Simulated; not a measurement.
# Sb2Na5Zn, PBE: a self-consistent calculation at fixed positions

Program: an electronic-structure code (development build), plane waves with its own PAW datasets. The cell is a crystal's, with a point defect. It was generated, and needn't be a real material.

## Input

Lengths are in Å, energies in eV and positions fractional. Keys for the starting density, mixing and convergence are left out.

```yaml
crystal:
  lattice:
    - [5.269743, -0.061636, -0.033966]
    - [-2.68825, 4.600384, 0.035552]
    - [-0.060233, 0.038022, 9.40347]
  atoms:
    - { symbol: Sb, position: [0.307318, 0.672927, 0.282071] }
    - { symbol: Sb, position: [0.615157, 0.322443, 0.752786] }
    - { symbol: Na, position: [0.064244, 0.011834, 0.281863] }
    - { symbol: Na, position: [0.943239, 0.93113, 0.753956] }
    - { symbol: Na, position: [0.365742, 0.634616, 0.581108] }
    - { symbol: Na, position: [0.626433, 0.360286, 0.099949] }
    - { symbol: Zn, position: [0.304545, 0.674456, 0.914324] }
    - { symbol: Na, position: [0.688857, 0.39064, 0.403344] }
kpoints:
  mp_grid: { grid: [4, 4, 2], shift: [0.0, 0.0, 0.0] }
magnetization:
  spin_polarized: false
scf:
  occupations: { method: fermi_dirac }
  lower_state_search: "off"
hamiltonian:
  pseudopotentials: { kind: paw }
  xc: pbe
basis:
  ecutwfc: 420
```

## Result

- Free energy: -23721.3252 eV per cell, -2965.1656 eV per atom (its zero depends on the PAW datasets)
- Energy extrapolated to zero smearing: -23721.2865 eV per cell
- Valence electrons: 87
- k-points at the start of the run: 20
- Spin: not polarised

Electrons near each atom are the smooth valence density's integral over a sphere (radii in Å: Sb 1.40, Na 1.40, Zn 1.40). The spheres may overlap, only waves up to 11 Å⁻¹ are summed, and the values aren't ionic charges.

| Atom | Electrons |
|---|---|
| Sb 1 | 13.17 |
| Sb 2 | 13.08 |
| Na 3 | 8.37 |
| Na 4 | 8.34 |
| Na 5 | 8.34 |
| Na 6 | 8.22 |
| Zn 7 | 10.86 |
| Na 8 | 8.31 |

Long-wave Fourier components of the smooth valence density, as its integral over the cell times exp(-iG·r), in electrons:

| h k l | d, Å | Re | Im |
|---|---|---|---|
| 0 0 1 | 9.403 | -1.83 | 0.60 |
| 0 0 2 | 4.701 | -23.8 | 10.9 |
| 1 -1 0 | 4.611 | -7.13 | -5.47 |
| 0 1 0 | 4.569 | -16.7 | 6.51 |
| 1 0 0 | 4.519 | -15.4 | -6.29 |
| 1 -1 -1 | 4.165 | -5.18 | -4.61 |
| 0 1 1 | 4.122 | 3.88 | 0.94 |
| 1 -1 1 | 4.115 | -1.93 | 0.89 |
| 0 1 -1 | 4.096 | -1.86 | -1.16 |
| 1 0 -1 | 4.084 | 7.60 | 2.12 |
| 1 0 1 | 4.062 | -9.49 | -5.17 |
| 1 -1 -2 | 3.317 | -6.92 | 13.1 |
| 0 1 2 | 3.289 | -18.3 | 2.23 |
| 1 0 -2 | 3.269 | -14.1 | -5.56 |

This state isn't known to be the ground state.
